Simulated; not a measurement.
# Co4C4O11, r2SCAN: a self-consistent calculation at fixed positions

Program: an electronic-structure code (development build), plane waves with its own PAW datasets. The cell is a crystal's, with a point defect. It was generated, and needn't be a real material. It carries a charge of +1 e.

## Input

Lengths are in Å, energies in eV and positions fractional. Keys for the starting density, mixing and convergence are left out.

```yaml
crystal:
  lattice:
    - [4.646804, 2.746435, -4.941771]
    - [-2.280972, 4.094984, 0.026334]
    - [2.30647, 1.412265, 4.947013]
  atoms:
    - { symbol: Co, position: [0.987921, 0.019835, 0.997957] }
    - { symbol: Co, position: [0.492312, 0.498854, 0.527419] }
    - { symbol: Co, position: [0.999453, 0.476474, 0.505577] }
    - { symbol: Co, position: [0.507307, 0.997622, 0.994289] }
    - { symbol: C, position: [0.24924, 0.505281, 0.99962] }
    - { symbol: C, position: [0.750273, 0.006997, 0.517464] }
    - { symbol: C, position: [0.25558, 0.007504, 0.503594] }
    - { symbol: C, position: [0.749876, 0.508989, 0.988824] }
    - { symbol: O, position: [0.388481, 0.355193, 0.127142] }
    - { symbol: O, position: [0.873521, 0.868718, 0.621304] }
    - { symbol: O, position: [0.248751, 0.770799, 0.003325] }
    - { symbol: O, position: [0.121233, 0.350156, 0.864604] }
    - { symbol: O, position: [0.599763, 0.87646, 0.381535] }
    - { symbol: O, position: [0.095643, 0.134635, 0.358484] }
    - { symbol: O, position: [0.610474, 0.622867, 0.855484] }
    - { symbol: O, position: [0.25976, 0.725241, 0.502985] }
    - { symbol: O, position: [0.764132, 0.228792, 0.011676] }
    - { symbol: O, position: [0.382787, 0.135983, 0.622248] }
    - { symbol: O, position: [0.891201, 0.626776, 0.120469] }
kpoints:
  mp_grid: { grid: [3, 4, 4], shift: [0.0, 0.0, 0.0] }
magnetization:
  spin_polarized: false
scf:
  occupations: { method: gaussian, width: 0.2807 }
  lower_state_search: "off"
hamiltonian:
  pseudopotentials: { kind: paw }
  xc: r2scan
total_charge: 1
basis:
  ecutwfc: 500
```

## Result

- Free energy: -27781.6095 eV per cell, -1462.1900 eV per atom (its zero depends on the PAW datasets)
- Energy extrapolated to zero smearing: -27781.3239 eV per cell
- Valence electrons: 149
- k-points at the start of the run: 26
- Spin: not polarised

Electrons near each atom are the smooth valence density's integral over a sphere (radii in Å: Co 1.39, C 1.06, O 0.95). The spheres may overlap, only waves up to 11 Å⁻¹ are summed, and the values aren't ionic charges.

| Atom | Electrons |
|---|---|
| Co 1 | 16.47 |
| Co 2 | 16.46 |
| Co 3 | 16.14 |
| Co 4 | 16.15 |
| C 5 | 6.01 |
| C 6 | 5.47 |
| C 7 | 5.88 |
| C 8 | 6.18 |
| O 9 | 5.94 |
| O 10 | 6.15 |
| O 11 | 5.99 |
| O 12 | 5.95 |
| O 13 | 5.83 |
| O 14 | 5.84 |
| O 15 | 6.08 |
| O 16 | 5.90 |
| O 17 | 5.95 |
| O 18 | 6.12 |
| O 19 | 5.98 |

Long-wave Fourier components of the smooth valence density, as the integral over the cell of the density times exp(-iG·r), in electrons:

| h k l | d, Å | Re | Im |
|---|---|---|---|
| 1 0 0 | 7.105 | -0.26 | -4.47 |
| 0 0 1 | 5.473 | 4.99 | 4.36 |
| 1 0 -1 | 4.945 | 1.88 | 10.1 |
| 0 1 0 | 4.685 | 1.19 | -0.09 |
| 1 1 0 | 3.951 | -4.12 | -1.83 |
| 1 0 1 | 3.907 | 0.98 | 3.24 |
| 1 -1 0 | 3.873 | 4.14 | 8.13 |
| 0 1 1 | 3.611 | 27.3 | -7.36 |
| 2 0 0 | 3.553 | 35.9 | 4.12 |
| 0 1 -1 | 3.509 | 28.6 | -1.61 |
| 1 -1 -1 | 3.420 | -3.60 | -4.48 |
| 1 1 -1 | 3.382 | 4.74 | -0.64 |
| 2 0 -1 | 3.371 | -5.64 | -1.34 |
| 1 1 1 | 3.050 | 4.87 | 0.74 |

This state isn't known to be the ground state. Spin polarisation was switched off, and a magnetic state may lie much lower.
